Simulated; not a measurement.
# YGe2Al2, a composed functional: a self-consistent calculation at fixed positions

Program: an electronic-structure code (development build), plane waves with its own PAW datasets. The cell matches entry 1537030 of the Crystallography Open Database, at 1.049 times its volume per atom.

## Input

Lengths are in Å, energies in eV and positions fractional. Keys for the starting density, mixing and convergence are left out.

```yaml
crystal:
  lattice:
    - [4.272206, 0.0, 0.0]
    - [-2.136103, 3.699843, 0.0]
    - [0.0, 0.0, 6.806067]
  atoms:
    - { symbol: "Y", position: [0.0, 0.0, 0.0] }
    - { symbol: Ge, position: [0.3333, 0.6667, 0.2573] }
    - { symbol: Ge, position: [0.6667, 0.3333, 0.7427] }
    - { symbol: Al, position: [0.3333, 0.6667, 0.642] }
    - { symbol: Al, position: [0.6667, 0.3333, 0.358] }
kpoints:
  mp_grid: { grid: [3, 3, 2], shift: [0, 0, 0] }
magnetization:
  spin_polarized: false
scf:
  occupations: { method: fermi_dirac }
hamiltonian:
  pseudopotentials: { kind: paw }
  xc:
    exchange: pbe
    correlation: pbe
    exx: { coeff: 0.197, omega: 0.219 }
basis:
  ecutwfc: 420
```

## Result

The hybrid ran on the mesh above. Its free energy and density were then corrected to a 5×5×3 mesh, by adding the change that a PBE run showed between the two meshes.

- Free energy: -13519.8143 eV per cell, -2703.9629 eV per atom (its zero depends on the PAW datasets)
- Valence electrons: 45
- k-points at the start of the run: 8
- Spin: not polarised

Electrons near each atom are the smooth valence density's integral over a sphere (radii in Å: Y 1.40, Ge 1.40, Al 1.40). The spheres may overlap, only waves up to 11 Å⁻¹ are summed, and the values aren't ionic charges.

| Atom | Electrons |
|---|---|
| Y 1 | 8.78 |
| Ge 2 | 13.19 |
| Ge 3 | 13.19 |
| Al 4 | 2.12 |
| Al 5 | 2.12 |

Long-wave Fourier components of the smooth valence density, as its integral over the cell times exp(-iG·r), in electrons:

| h k l | d, Å | Re | Im |
|---|---|---|---|
| 0 0 1 | 6.806 | 5.25 | 0.00 |
| 0 1 0 | 3.700 | -5.37 | 0.00 |
| 1 0 0 | 3.700 | -5.37 | 0.00 |
| 1 -1 0 | 3.700 | -5.39 | 0.00 |
| 0 0 2 | 3.403 | -15.2 | 0.00 |
| 0 1 1 | 3.251 | 23.2 | 0.00 |
| 0 1 -1 | 3.251 | -10.2 | 0.00 |
| 1 0 1 | 3.251 | -10.2 | 0.00 |
| 1 0 -1 | 3.251 | 23.2 | 0.00 |
| 1 -1 1 | 3.251 | 23.2 | 0.00 |
| 1 -1 -1 | 3.251 | -10.2 | 0.00 |
| 0 1 2 | 2.505 | 11.5 | 0.00 |
| 0 1 -2 | 2.505 | 13.9 | 0.00 |
| 1 0 2 | 2.505 | 13.9 | 0.00 |

This state isn't known to be the ground state.
